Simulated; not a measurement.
# Sc3Ag3Sn3, PBE: a self-consistent calculation at fixed positions

Program: an electronic-structure code (development build), plane waves with its own PAW datasets. The cell is disordered. It was generated, and needn't be a real material.

## Input

Lengths are in Å, energies in eV and positions fractional. Keys for the starting density, mixing and convergence are left out.

```yaml
crystal:
  lattice:
    - [5.379823, -0.029051, -0.138022]
    - [0.168172, 5.479674, 1.426099]
    - [0.207794, -1.01588, 6.87536]
  atoms:
    - { symbol: Sc, position: [0.141887, 0.921869, 0.8602] }
    - { symbol: Sc, position: [0.398915, 0.031617, 0.375141] }
    - { symbol: Sc, position: [0.644909, 0.647134, 0.925367] }
    - { symbol: Ag, position: [0.972232, 0.734786, 0.29031] }
    - { symbol: Ag, position: [0.513192, 0.522399, 0.493819] }
    - { symbol: Ag, position: [0.684997, 0.135443, 0.012141] }
    - { symbol: Sn, position: [0.031003, 0.422282, 0.706168] }
    - { symbol: Sn, position: [0.199421, 0.400515, 0.07893] }
    - { symbol: Sn, position: [0.895057, 0.232865, 0.377676] }
kpoints:
  mp_grid: { grid: [4, 3, 3], shift: [0.5, 0.5, 0.5] }
magnetization:
  spin_polarized: false
scf:
  occupations: { method: fermi_dirac }
  lower_state_search: "off"
hamiltonian:
  pseudopotentials: { kind: paw }
  xc: pbe
basis:
  ecutwfc: 420
```

## Result

- Free energy: -47251.1966 eV per cell, -5250.1330 eV per atom (its zero depends on the PAW datasets)
- Energy extrapolated to zero smearing: -47251.0676 eV per cell
- Valence electrons: 132
- k-points at the start of the run: 18
- Spin: not polarised

Electrons near each atom are the smooth valence density's integral over a sphere (radii in Å: Sc 1.40, Ag 1.40, Sn 1.40). The spheres may overlap, only waves up to 11 Å⁻¹ are summed, and the values aren't ionic charges.

| Atom | Electrons |
|---|---|
| Sc 1 | 9.43 |
| Sc 2 | 9.45 |
| Sc 3 | 9.47 |
| Ag 4 | 18.07 |
| Ag 5 | 18.03 |
| Ag 6 | 18.12 |
| Sn 7 | 12.39 |
| Sn 8 | 12.45 |
| Sn 9 | 12.46 |

Long-wave Fourier components of the smooth valence density, as the integral over the cell of the density times exp(-iG·r), in electrons:

| h k l | d, Å | Re | Im |
|---|---|---|---|
| 0 0 1 | 6.912 | 2.17 | -16.5 |
| 0 1 0 | 5.630 | -14.3 | -7.80 |
| 1 0 0 | 5.381 | 10.2 | 8.15 |
| 0 1 1 | 4.617 | 16.5 | -11.8 |
| 1 0 1 | 4.253 | 6.87 | -0.43 |
| 1 0 -1 | 4.239 | -0.92 | 9.13 |
| 0 1 -1 | 4.151 | 12.7 | 1.80 |
| 1 1 0 | 3.925 | 4.30 | 6.73 |
| 1 -1 0 | 3.856 | -4.05 | 1.79 |
| 1 1 1 | 3.533 | 9.04 | 18.8 |
| 1 -1 -1 | 3.476 | -1.61 | 4.69 |
| 0 0 2 | 3.456 | 15.7 | 22.0 |
| 1 1 -1 | 3.304 | -25.0 | 14.4 |
| 1 -1 1 | 3.269 | -16.1 | 8.44 |

This state isn't known to be the ground state.
